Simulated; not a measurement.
# Rb2Si2H8, r2SCAN: a self-consistent calculation at fixed positions

Program: an electronic-structure code (development build), plane waves with its own PAW datasets. The cell is a known structure type with other elements put in, at an estimated volume. It was generated, and needn't be a real material.

## Input

Lengths are in Å, energies in eV and positions fractional. Keys for the starting density, mixing and convergence are left out.

```yaml
crystal:
  lattice:
    - [0.0, 5.168921, 0.0]
    - [5.168921, 0.0, 0.0]
    - [2.584461, 2.584461, -4.03548]
  atoms:
    - { symbol: Rb, position: [0.2329, 0.2329, 0.5342] }
    - { symbol: Rb, position: [0.7671, 0.7671, 0.4658] }
    - { symbol: Si, position: [0.5, 0.0, 0.0] }
    - { symbol: Si, position: [0.0, 0.5, 0.0] }
    - { symbol: H, position: [0.4551, 0.2043, 0.8406] }
    - { symbol: H, position: [0.7957, 0.2957, 0.1594] }
    - { symbol: H, position: [0.7043, 0.9551, 0.8406] }
    - { symbol: H, position: [0.0449, 0.5449, 0.1594] }
    - { symbol: H, position: [0.5449, 0.0449, 0.1594] }
    - { symbol: H, position: [0.2043, 0.4551, 0.8406] }
    - { symbol: H, position: [0.2957, 0.7957, 0.1594] }
    - { symbol: H, position: [0.9551, 0.7043, 0.8406] }
kpoints:
  mp_grid: { grid: [4, 4, 5], shift: [0.0, 0.0, 0.0] }
magnetization:
  spin_polarized: false
scf:
  occupations: { method: methfessel_paxton, width: 0.2226 }
  lower_state_search: "off"
hamiltonian:
  pseudopotentials: { kind: paw }
  xc: r2scan
basis:
  ecutwfc: 500
```

## Result

- Free energy: -7938.8055 eV per cell, -661.5671 eV per atom (its zero depends on the PAW datasets)
- Energy extrapolated to zero smearing: -7938.8068 eV per cell
- Valence electrons: 34
- k-points at the start of the run: 27
- Spin: not polarised

Electrons near each atom are the smooth valence density's integral over a sphere (radii in Å: Rb 1.40, Si 1.40, H 0.66). The spheres may overlap, only waves up to 11 Å⁻¹ are summed, and the values aren't ionic charges.

| Atom | Electrons |
|---|---|
| Rb 1 | 7.64 |
| Rb 2 | 7.64 |
| Si 3 | 5.89 |
| Si 4 | 5.89 |
| H 5 | 1.02 |
| H 6 | 1.02 |
| H 7 | 1.02 |
| H 8 | 1.02 |
| H 9 | 1.02 |
| H 10 | 1.02 |
| H 11 | 1.02 |
| H 12 | 1.02 |

Long-wave Fourier components of the smooth valence density, as its integral over the cell times exp(-iG·r), in electrons:

| h k l | d, Å | Re | Im |
|---|---|---|---|
| 0 1 1 | 4.353 | 1.29 | 0.00 |
| 1 0 1 | 4.353 | 1.29 | 0.00 |
| 0 1 0 | 4.353 | 1.29 | 0.00 |
| 1 0 0 | 4.353 | 1.29 | 0.00 |
| 0 0 1 | 4.035 | -3.36 | -0.01 |
| 1 1 1 | 3.655 | 3.47 | 0.00 |
| 1 -1 0 | 3.655 | 3.50 | 0.00 |
| 1 1 2 | 2.709 | -10.3 | -2.50 |
| 1 1 0 | 2.709 | -10.3 | 2.50 |
| 1 -1 1 | 2.709 | -10.3 | 2.50 |
| 1 -1 -1 | 2.709 | -10.3 | -2.50 |
| 0 2 1 | 2.584 | 8.07 | 0.00 |
| 2 0 1 | 2.584 | 8.07 | 0.00 |
| 0 1 2 | 2.386 | -1.81 | 0.00 |

This state isn't known to be the ground state.
